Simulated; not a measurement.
# PdRuO2, PBE: a self-consistent calculation at fixed positions

Program: an electronic-structure code (development build), plane waves with its own PAW datasets. The cell is a known structure type with other elements put in, then strained and with its atoms displaced. It was generated, and needn't be a real material.

## Input

Lengths are in Å, energies in eV and positions fractional. Keys for the starting density, mixing and convergence are left out.

```yaml
crystal:
  lattice:
    - [1.449096, 2.481764, 0.009055]
    - [-1.438398, 2.475588, 0.006401]
    - [0.001993, -1.633757, 6.00425]
  atoms:
    - { symbol: Pd, position: [0.014066, 0.976971, 0.007454] }
    - { symbol: Ru, position: [0.520426, 0.521327, 0.514343] }
    - { symbol: O, position: [0.133637, 0.127033, 0.344568] }
    - { symbol: O, position: [0.872161, 0.875977, 0.675884] }
kpoints:
  mp_grid: { grid: [7, 7, 3], shift: [0.0, 0.5, 0.0] }
magnetization:
  spin_polarized: false
scf:
  occupations: { method: fermi_dirac, width: 0.0713 }
  lower_state_search: "off"
hamiltonian:
  pseudopotentials: { kind: paw }
  xc: pbe
basis:
  ecutwfc: 420
```

## Result

- Free energy: -13982.4369 eV per cell, -3495.6092 eV per atom (its zero depends on the PAW datasets)
- Energy extrapolated to zero smearing: -13982.3969 eV per cell
- Valence electrons: 46
- k-points at the start of the run: 74
- Spin: not polarised

Electrons near each atom are the smooth valence density's integral over a sphere (radii in Å: Pd 1.40, Ru 1.40, O 0.95). The spheres may overlap, only waves up to 11 Å⁻¹ are summed, and the values aren't ionic charges.

| Atom | Electrons |
|---|---|
| Pd 1 | 17.42 |
| Ru 2 | 16.56 |
| O 3 | 5.86 |
| O 4 | 5.94 |

Long-wave Fourier components of the smooth valence density, as its integral over the cell times exp(-iG·r), in electrons:

| h k l | d, Å | Re | Im |
|---|---|---|---|
| 0 0 1 | 6.009 | -3.38 | 0.84 |
| 0 0 2 | 3.005 | 16.9 | -2.26 |
| 1 0 0 | 2.478 | 6.99 | 0.06 |
| 0 1 0 | 2.467 | 7.07 | 2.39 |
| 1 1 -1 | 2.454 | 8.48 | 2.57 |
| 1 0 -1 | 2.406 | 19.1 | -0.58 |
| 0 1 -1 | 2.400 | 18.7 | 1.55 |
| 1 1 0 | 2.394 | 16.3 | -1.42 |
| 1 0 1 | 2.190 | 8.36 | -2.06 |
| 0 1 1 | 2.181 | 8.36 | -0.20 |
| 1 1 -2 | 2.166 | 9.14 | 0.11 |
| 1 0 -2 | 2.050 | -4.35 | -0.94 |
| 1 1 1 | 2.049 | -3.18 | 2.65 |
| 0 1 -2 | 2.048 | -4.52 | 0.82 |

This state isn't known to be the ground state.
